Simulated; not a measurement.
# K6Sc6S12, r2SCAN: a self-consistent calculation at fixed positions

Program: an electronic-structure code (development build), plane waves with its own PAW datasets. The cell is a slab in vacuum. It was generated, and needn't be a real material.

## Input

Lengths are in Å, energies in eV and positions fractional. Keys for the starting density, mixing and convergence are left out.

```yaml
crystal:
  lattice:
    - [3.831439, 0.0, 0.0]
    - [-1.931892, -3.292485, 0.0]
    - [0.0, 0.0, 57.93662507]
  atoms:
    - { symbol: K, position: [0.03819, 0.963345, 0.14671203] }
    - { symbol: K, position: [0.426055, 0.688678, 0.269466] }
    - { symbol: K, position: [0.815693, 0.337999, 0.39569346] }
    - { symbol: K, position: [0.257977, 0.098618, 0.51697323] }
    - { symbol: K, position: [0.549611, 0.71821, 0.6431723] }
    - { symbol: K, position: [0.92943, 0.387187, 0.76873629] }
    - { symbol: Sc, position: [0.742578, 0.276108, 0.20809345] }
    - { symbol: Sc, position: [0.180338, 0.033662, 0.32864676] }
    - { symbol: Sc, position: [0.517171, 0.68756, 0.45854819] }
    - { symbol: Sc, position: [0.854042, 0.3696, 0.58196297] }
    - { symbol: Sc, position: [0.315489, 0.095427, 0.70612992] }
    - { symbol: Sc, position: [0.662055, 0.767397, 0.8272314] }
    - { symbol: S, position: [0.127571, 0.003665, 0.23104285] }
    - { symbol: S, position: [0.445511, 0.650606, 0.35676738] }
    - { symbol: S, position: [0.886467, 0.387906, 0.48214244] }
    - { symbol: S, position: [0.226563, 0.034224, 0.6007062] }
    - { symbol: S, position: [0.637795, 0.787709, 0.7280229] }
    - { symbol: S, position: [0.032413, 0.443138, 0.85328797] }
    - { symbol: S, position: [0.420358, 0.639887, 0.18409916] }
    - { symbol: S, position: [0.803093, 0.357666, 0.30912917] }
    - { symbol: S, position: [0.174669, 0.99082, 0.43229116] }
    - { symbol: S, position: [0.524923, 0.7183, 0.55687767] }
    - { symbol: S, position: [0.932776, 0.396255, 0.68061354] }
    - { symbol: S, position: [0.311277, 0.099714, 0.80546792] }
kpoints:
  mp_grid: { grid: [5, 6, 1], shift: [0.5, 0.5, 0.0] }
magnetization:
  spin_polarized: false
scf:
  occupations: { method: fermi_dirac }
  lower_state_search: "off"
hamiltonian:
  pseudopotentials: { kind: paw }
  xc: r2scan
efield:
  axis: 3
  dipole_correction: true
basis:
  ecutwfc: 500
```

## Result

- Free energy: -33012.8623 eV per cell, -1375.5359 eV per atom (its zero depends on the PAW datasets)
- Energy extrapolated to zero smearing: -33012.7991 eV per cell
- Valence electrons: 192
- k-points at the start of the run: 15
- Spin: not polarised

Electrons near each atom are the smooth valence density's integral over a sphere (radii in Å: K 1.40, Sc 1.40, S 1.32). The spheres may overlap, only waves up to 11 Å⁻¹ are summed, and the values aren't ionic charges.

| Atom | Electrons |
|---|---|
| K 1 | 7.86 |
| K 2 | 7.87 |
| K 3 | 7.88 |
| K 4 | 7.90 |
| K 5 | 7.86 |
| K 6 | 7.88 |
| Sc 7 | 9.55 |
| Sc 8 | 9.57 |
| Sc 9 | 9.44 |
| Sc 10 | 9.66 |
| Sc 11 | 9.52 |
| Sc 12 | 9.52 |
| S 13 | 5.47 |
| S 14 | 5.34 |
| S 15 | 5.47 |
| S 16 | 5.55 |
| S 17 | 5.47 |
| S 18 | 5.19 |
| S 19 | 5.45 |
| S 20 | 5.54 |
| S 21 | 5.40 |
| S 22 | 5.40 |
| S 23 | 5.42 |
| S 24 | 5.49 |

Long-wave Fourier components of the smooth valence density, as its integral over the cell times exp(-iG·r), in electrons:

| h k l | d, Å | Re | Im |
|---|---|---|---|
| 0 0 1 | 57.937 | -58.9 | 0.50 |
| 0 0 2 | 28.968 | -41.7 | 0.35 |
| 0 0 3 | 19.312 | -20.4 | 1.33 |
| 0 0 4 | 14.484 | 3.38 | -0.77 |
| 0 0 5 | 11.587 | 13.9 | -1.75 |
| 0 0 6 | 9.656 | 17.8 | -2.22 |
| 0 0 7 | 8.277 | 11.8 | -6.73 |
| 0 0 8 | 7.242 | -22.6 | 26.2 |
| 0 0 9 | 6.437 | -1.94 | -12.5 |
| 0 0 10 | 5.794 | 2.01 | -8.04 |
| 0 0 11 | 5.267 | -6.93 | -4.84 |
| 0 0 12 | 4.828 | 3.24 | 6.31 |
| 0 0 13 | 4.457 | 3.05 | 3.88 |
| 0 0 14 | 4.138 | 6.33 | 6.22 |

This state isn't known to be the ground state.
